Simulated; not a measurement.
# Au3NiSr, r2SCAN: a self-consistent calculation at fixed positions

Program: an electronic-structure code (development build), plane waves with its own PAW datasets. The cell is a known structure type with other elements put in, then strained and with its atoms displaced. It was generated, and needn't be a real material.

## Input

Lengths are in Å, energies in eV and positions fractional. Keys for the starting density, mixing and convergence are left out.

```yaml
crystal:
  lattice:
    - [-0.064937, 4.550285, -0.016166]
    - [4.538477, -0.064937, -0.006073]
    - [2.24374, 2.261228, -5.311318]
  atoms:
    - { symbol: Au, position: [0.743581, 0.253851, 0.510541] }
    - { symbol: Au, position: [0.257185, 0.738986, 0.502268] }
    - { symbol: Au, position: [0.432444, 0.435064, 0.133395] }
    - { symbol: Ni, position: [0.666185, 0.65503, 0.693067] }
    - { symbol: Sr, position: [0.997381, 0.00881, 0.003993] }
kpoints:
  mp_grid: { grid: [4, 4, 4], shift: [0.0, 0.5, 0.5] }
magnetization:
  spin_polarized: false
scf:
  occupations: { method: fermi_dirac, width: 0.1208 }
  lower_state_search: "off"
hamiltonian:
  pseudopotentials: { kind: paw }
  xc: r2scan
basis:
  ecutwfc: 500
```

## Result

- Free energy: -48892.4576 eV per cell, -9778.4915 eV per atom (its zero depends on the PAW datasets)
- Energy extrapolated to zero smearing: -48892.3870 eV per cell
- Valence electrons: 85
- k-points at the start of the run: 32
- Spin: not polarised

Electrons near each atom are the smooth valence density's integral over a sphere (radii in Å: Au 1.40, Ni 1.38, Sr 1.40). The spheres may overlap, only waves up to 11 Å⁻¹ are summed, and the values aren't ionic charges.

| Atom | Electrons |
|---|---|
| Au 1 | 17.88 |
| Au 2 | 17.88 |
| Au 3 | 17.91 |
| Ni 4 | 17.87 |
| Sr 5 | 7.97 |

Long-wave Fourier components of the smooth valence density, as its integral over the cell times exp(-iG·r), in electrons:

| h k l | d, Å | Re | Im |
|---|---|---|---|
| 0 0 1 | 5.300 | -19.8 | 4.45 |
| 1 0 1 | 4.191 | -16.5 | -6.12 |
| 0 1 1 | 4.175 | -13.9 | -7.04 |
| 1 0 0 | 4.169 | -16.1 | 7.41 |
| 0 1 0 | 4.167 | -17.3 | 6.57 |
| 1 -1 0 | 3.259 | 6.65 | 0.20 |
| 1 1 1 | 3.167 | 6.49 | -1.13 |
| 1 0 2 | 2.800 | 13.3 | 6.01 |
| 0 1 2 | 2.792 | 11.4 | 6.76 |
| 0 1 -1 | 2.784 | 13.8 | -7.33 |
| 1 0 -1 | 2.781 | 15.2 | -7.94 |
| 1 -1 1 | 2.780 | 29.7 | 3.35 |
| 1 -1 -1 | 2.772 | 27.5 | -2.96 |
| 1 1 2 | 2.727 | 29.1 | 2.85 |

This state isn't known to be the ground state.
